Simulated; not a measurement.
# Y4Ge4Mg2, a composed functional: a self-consistent calculation at fixed positions

Program: an electronic-structure code (development build), plane waves with its own PAW datasets. The cell is a known structure type with other elements put in, at an estimated volume. It was generated, and needn't be a real material.

## Input

Lengths are in Å, energies in eV and positions fractional. Keys for the starting density, mixing and convergence are left out.

```yaml
crystal:
  lattice:
    - [7.581319, 0.0, 0.0]
    - [0.0, 7.581319, 0.0]
    - [0.0, 0.0, 4.148399]
  atoms:
    - { symbol: "Y", position: [0.17314, 0.67314, 0.5] }
    - { symbol: "Y", position: [0.32686, 0.17314, 0.5] }
    - { symbol: "Y", position: [0.82686, 0.32686, 0.5] }
    - { symbol: "Y", position: [0.67314, 0.82686, 0.5] }
    - { symbol: Ge, position: [0.37478, 0.87478, 0.0] }
    - { symbol: Ge, position: [0.12522, 0.37478, 0.0] }
    - { symbol: Ge, position: [0.62522, 0.12522, 0.0] }
    - { symbol: Ge, position: [0.87478, 0.62522, 0.0] }
    - { symbol: Mg, position: [0.0, 0.0, 0.0] }
    - { symbol: Mg, position: [0.5, 0.5, 0.0] }
kpoints:
  mp_grid: { grid: [3, 3, 4], shift: [0.0, 0.0, 0.5] }
magnetization:
  spin_polarized: false
scf:
  occupations: { method: fermi_dirac }
  lower_state_search: "off"
hamiltonian:
  pseudopotentials: { kind: paw }
  xc:
    exchange: { pbe: { weight: 1.0, kappa: 1.288, mu: 0.1638 } }
    correlation: pbesol
basis:
  ecutwfc: 420
```

## Result

- Free energy: -36249.2522 eV per cell, -3624.9252 eV per atom (its zero depends on the PAW datasets)
- Energy extrapolated to zero smearing: -36249.1995 eV per cell
- Valence electrons: 120
- k-points at the start of the run: 6
- Spin: not polarised

Electrons near each atom are the smooth valence density's integral over a sphere (radii in Å: Y 1.40, Ge 1.40, Mg 1.40). The spheres may overlap, only waves up to 11 Å⁻¹ are summed, and the values aren't ionic charges.

| Atom | Electrons |
|---|---|
| Y 1 | 8.85 |
| Y 2 | 8.85 |
| Y 3 | 8.85 |
| Y 4 | 8.85 |
| Ge 5 | 13.01 |
| Ge 6 | 13.01 |
| Ge 7 | 13.01 |
| Ge 8 | 13.01 |
| Mg 9 | 8.86 |
| Mg 10 | 8.86 |

Long-wave Fourier components of the smooth valence density, as its integral over the cell times exp(-iG·r), in electrons:

| h k l | d, Å | Re | Im |
|---|---|---|---|
| 1 1 0 | 5.361 | -14.3 | 0.00 |
| 1 -1 0 | 5.361 | -14.3 | 0.00 |
| 0 0 1 | 4.148 | 32.8 | 0.00 |
| 0 2 0 | 3.791 | 0.48 | 0.00 |
| 2 0 0 | 3.791 | 0.48 | 0.00 |
| 1 2 0 | 3.390 | 12.2 | 0.00 |
| 1 -2 0 | 3.390 | -12.2 | 0.00 |
| 2 1 0 | 3.390 | -12.2 | 0.00 |
| 2 -1 0 | 3.390 | 12.2 | 0.00 |
| 1 1 1 | 3.281 | -0.66 | 0.00 |
| 1 1 -1 | 3.281 | -0.66 | 0.00 |
| 1 -1 1 | 3.281 | -0.66 | 0.00 |
| 1 -1 -1 | 3.281 | -0.66 | 0.00 |
| 0 2 1 | 2.798 | 24.4 | 0.00 |

This state isn't known to be the ground state.
